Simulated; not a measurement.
# O2HgBa2, a composed functional: a self-consistent calculation at fixed positions

Program: an electronic-structure code (development build), plane waves with its own PAW datasets. The cell is a known structure type with other elements put in, then strained and with its atoms displaced. It was generated, and needn't be a real material.

## Input

Lengths are in Å, energies in eV and positions fractional. Keys for the starting density, mixing and convergence are left out.

```yaml
crystal:
  lattice:
    - [-0.068835, 4.234459, -0.173006]
    - [4.149996, -0.068835, -0.110137]
    - [2.22427, 2.371355, -7.111117]
  atoms:
    - { symbol: O, position: [0.144441, 0.136352, 0.734777] }
    - { symbol: O, position: [0.860819, 0.860885, 0.27388] }
    - { symbol: Hg, position: [0.005257, 0.997997, 0.998531] }
    - { symbol: Ba, position: [0.346543, 0.344263, 0.30709] }
    - { symbol: Ba, position: [0.659699, 0.660985, 0.685317] }
kpoints:
  mp_grid: { grid: [5, 5, 3], shift: [0.0, 0.0, 0.0] }
magnetization:
  spin_polarized: false
scf:
  occupations: { method: fermi_dirac }
  lower_state_search: "off"
hamiltonian:
  pseudopotentials: { kind: paw }
  xc: { exchange: { pbe: 0.27, b88: 0.73 }, correlation: pbe }
basis:
  ecutwfc: 420
```

## Result

- Free energy: -26915.4927 eV per cell, -5383.0985 eV per atom (its zero depends on the PAW datasets)
- Energy extrapolated to zero smearing: -26915.4534 eV per cell
- Valence electrons: 52
- k-points at the start of the run: 38
- Spin: not polarised

Electrons near each atom are the smooth valence density's integral over a sphere (radii in Å: O 0.95, Hg 1.40, Ba 1.40). The spheres may overlap, only waves up to 11 Å⁻¹ are summed, and the values aren't ionic charges.

| Atom | Electrons |
|---|---|
| O 1 | 5.69 |
| O 2 | 5.63 |
| Hg 3 | 19.20 |
| Ba 4 | 7.38 |
| Ba 5 | 7.38 |

Long-wave Fourier components of the smooth valence density, as its integral over the cell times exp(-iG·r), in electrons:

| h k l | d, Å | Re | Im |
|---|---|---|---|
| 0 0 1 | 6.944 | 10.9 | 0.06 |
| 1 0 1 | 4.136 | 16.4 | -0.71 |
| 0 1 1 | 4.032 | 16.1 | 0.15 |
| 1 0 0 | 3.949 | 15.7 | -0.48 |
| 0 1 0 | 3.912 | 16.0 | 0.34 |
| 0 0 2 | 3.472 | -1.71 | 0.47 |
| 1 0 2 | 3.258 | 13.3 | 0.56 |
| 0 1 2 | 3.175 | 12.7 | 0.98 |
| 1 -1 0 | 3.012 | 28.4 | -0.82 |
| 0 1 -1 | 3.007 | 11.5 | -0.49 |
| 1 0 -1 | 2.997 | 11.3 | -0.89 |
| 1 1 1 | 2.905 | 27.3 | -0.52 |
| 1 -1 1 | 2.783 | 8.36 | -0.42 |
| 1 1 2 | 2.777 | 8.89 | -0.01 |

This state isn't known to be the ground state.
